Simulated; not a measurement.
# Br6Au2Cs2, a composed functional: a self-consistent calculation at fixed positions

Program: an electronic-structure code (development build), plane waves with its own PAW datasets. The cell is a crystal's, with a point defect. It was generated, and needn't be a real material.

## Input

Lengths are in Å, energies in eV and positions fractional. Keys for the starting density, mixing and convergence are left out.

```yaml
crystal:
  lattice:
    - [-0.01446, 7.781589, -0.129162]
    - [7.668693, -0.01446, -0.00336]
    - [3.829565, 3.977682, -5.576456]
  atoms:
    - { symbol: Br, position: [0.999592, 0.005734, 0.000826] }
    - { symbol: Au, position: [0.506102, 0.512192, 0.990532] }
    - { symbol: Br, position: [0.212235, 0.214305, 0.017247] }
    - { symbol: Au, position: [0.223045, 0.783249, 0.000165] }
    - { symbol: Br, position: [0.7765, 0.786359, 0.995268] }
    - { symbol: Br, position: [0.762195, 0.225399, 0.002713] }
    - { symbol: Br, position: [0.709787, 0.711262, 0.562736] }
    - { symbol: Br, position: [0.28048, 0.285288, 0.437934] }
    - { symbol: Cs, position: [0.747505, 0.252633, 0.506251] }
    - { symbol: Cs, position: [0.248211, 0.751805, 0.525801] }
kpoints:
  mp_grid: { grid: [3, 3, 3], shift: [0.5, 0.5, 0.0] }
magnetization:
  spin_polarized: false
scf:
  occupations: { method: fermi_dirac }
  lower_state_search: "off"
hamiltonian:
  pseudopotentials: { kind: paw }
  xc: { exchange: rpw86, correlation: vwn5 }
basis:
  ecutwfc: 420
```

## Result

- Free energy: -55377.9143 eV per cell, -5537.7914 eV per atom (its zero depends on the PAW datasets)
- Energy extrapolated to zero smearing: -55377.9138 eV per cell
- Valence electrons: 98
- k-points at the start of the run: 14
- Spin: not polarised

Electrons near each atom are the smooth valence density's integral over a sphere (radii in Å: Br 1.40, Au 1.40, Cs 1.40). The spheres may overlap, only waves up to 11 Å⁻¹ are summed, and the values aren't ionic charges.

| Atom | Electrons |
|---|---|
| Br 1 | 6.30 |
| Au 2 | 17.85 |
| Br 3 | 6.13 |
| Au 4 | 17.78 |
| Br 5 | 6.12 |
| Br 6 | 6.13 |
| Br 7 | 6.20 |
| Br 8 | 6.14 |
| Cs 9 | 6.67 |
| Cs 10 | 6.67 |

Long-wave Fourier components of the smooth valence density, as its integral over the cell times exp(-iG·r), in electrons:

| h k l | d, Å | Re | Im |
|---|---|---|---|
| 1 0 1 | 6.457 | -7.46 | -11.4 |
| 0 1 1 | 6.297 | -7.76 | 10.9 |
| 0 1 0 | 6.291 | -6.93 | 11.8 |
| 1 0 0 | 6.255 | -8.21 | -10.2 |
| 0 0 1 | 5.508 | 31.5 | 1.67 |
| 1 -1 0 | 5.471 | 10.2 | -3.67 |
| 1 1 1 | 5.451 | 31.4 | 0.31 |
| 1 -1 1 | 3.927 | 10.3 | -3.53 |
| 1 1 2 | 3.922 | 29.2 | -2.26 |
| 2 0 1 | 3.889 | 9.84 | -4.64 |
| 1 -1 -1 | 3.838 | 9.91 | -2.87 |
| 0 2 1 | 3.834 | 10.2 | 2.27 |
| 1 1 0 | 3.828 | 29.7 | -2.51 |
| 1 0 2 | 3.365 | -3.69 | -10.1 |

This state isn't known to be the ground state.
